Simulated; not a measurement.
# Si4Sc4Pd4, PBE +U: a self-consistent calculation at fixed positions

Program: an electronic-structure code (development build), plane waves with its own PAW datasets. The cell is a known structure type with other elements put in, at an estimated volume. It was generated, and needn't be a real material.

## Input

Lengths are in Å, energies in eV and positions fractional. Keys for the starting density, mixing and convergence are left out.

```yaml
crystal:
  lattice:
    - [6.550083, 0.0, 0.0]
    - [0.0, 3.883642, 0.0]
    - [0.0, 0.0, 7.507242]
  atoms:
    - { symbol: Si, position: [0.7573, 0.25, 0.6223] }
    - { symbol: Si, position: [0.7427, 0.75, 0.1223] }
    - { symbol: Si, position: [0.2573, 0.25, 0.8777] }
    - { symbol: Si, position: [0.2427, 0.75, 0.3777] }
    - { symbol: Sc, position: [0.0257, 0.25, 0.1779] }
    - { symbol: Sc, position: [0.4743, 0.75, 0.6779] }
    - { symbol: Sc, position: [0.5257, 0.25, 0.3221] }
    - { symbol: Sc, position: [0.9743, 0.75, 0.8221] }
    - { symbol: Pd, position: [0.1448, 0.25, 0.5631] }
    - { symbol: Pd, position: [0.3552, 0.75, 0.0631] }
    - { symbol: Pd, position: [0.6448, 0.25, 0.9369] }
    - { symbol: Pd, position: [0.8552, 0.75, 0.4369] }
kpoints:
  mp_grid: { grid: [3, 5, 3], shift: [0.0, 0.5, 0.5] }
magnetization:
  spin_polarized: false
scf:
  occupations: { method: fermi_dirac }
  lower_state_search: "off"
hamiltonian:
  pseudopotentials: { kind: paw }
  xc: pbe
  hubbard:
    projectors: all-electron-ortho-atomic
    sites: [{ species: Pd, l: d, u: 2.57, j: 0.57 }]
basis:
  ecutwfc: 420
```

## Result

- Free energy: -38986.6731 eV per cell, -3248.8894 eV per atom (its zero depends on the PAW datasets)
- Energy extrapolated to zero smearing: -38986.5264 eV per cell
- Valence electrons: 132
- k-points at the start of the run: 12
- Spin: not polarised

Electrons near each atom are the smooth valence density's integral over a sphere (radii in Å: Si 1.40, Sc 1.40, Pd 1.40). The spheres may overlap, only waves up to 11 Å⁻¹ are summed, and the values aren't ionic charges.

| Atom | Electrons |
|---|---|
| Si 1 | 3.69 |
| Si 2 | 3.69 |
| Si 3 | 3.69 |
| Si 4 | 3.69 |
| Sc 5 | 9.65 |
| Sc 6 | 9.65 |
| Sc 7 | 9.65 |
| Sc 8 | 9.65 |
| Pd 9 | 17.61 |
| Pd 10 | 17.61 |
| Pd 11 | 17.61 |
| Pd 12 | 17.61 |

Eigenvalues of the Hubbard occupation matrices (for one spin):

- Pd 9 4d: 0.92 0.92 0.94 0.94 0.94
- Pd 10 4d: 0.92 0.92 0.94 0.94 0.94
- Pd 11 4d: 0.92 0.92 0.94 0.94 0.94
- Pd 12 4d: 0.92 0.92 0.94 0.94 0.94

Long-wave Fourier components of the smooth valence density, as its integral over the cell times exp(-iG·r), in electrons:

| h k l | d, Å | Re | Im |
|---|---|---|---|
| 1 0 1 | 4.936 | -19.7 | 0.00 |
| 1 0 -1 | 4.936 | -19.7 | 0.00 |
| 0 0 2 | 3.754 | 19.8 | 0.00 |
| 0 1 1 | 3.449 | -1.14 | 0.00 |
| 0 1 -1 | 3.449 | 1.14 | 0.00 |
| 2 0 0 | 3.275 | 8.02 | 0.00 |
| 1 0 2 | 3.257 | -25.9 | 0.00 |
| 1 0 -2 | 3.257 | 25.9 | 0.00 |
| 1 1 1 | 3.052 | 29.4 | 0.00 |
| 1 1 -1 | 3.052 | 29.4 | 0.00 |
| 1 -1 1 | 3.052 | -29.4 | 0.00 |
| 1 -1 -1 | 3.052 | -29.4 | 0.00 |
| 2 0 1 | 3.002 | 10.0 | 0.00 |
| 2 0 -1 | 3.002 | -10.0 | 0.00 |

This state isn't known to be the ground state.
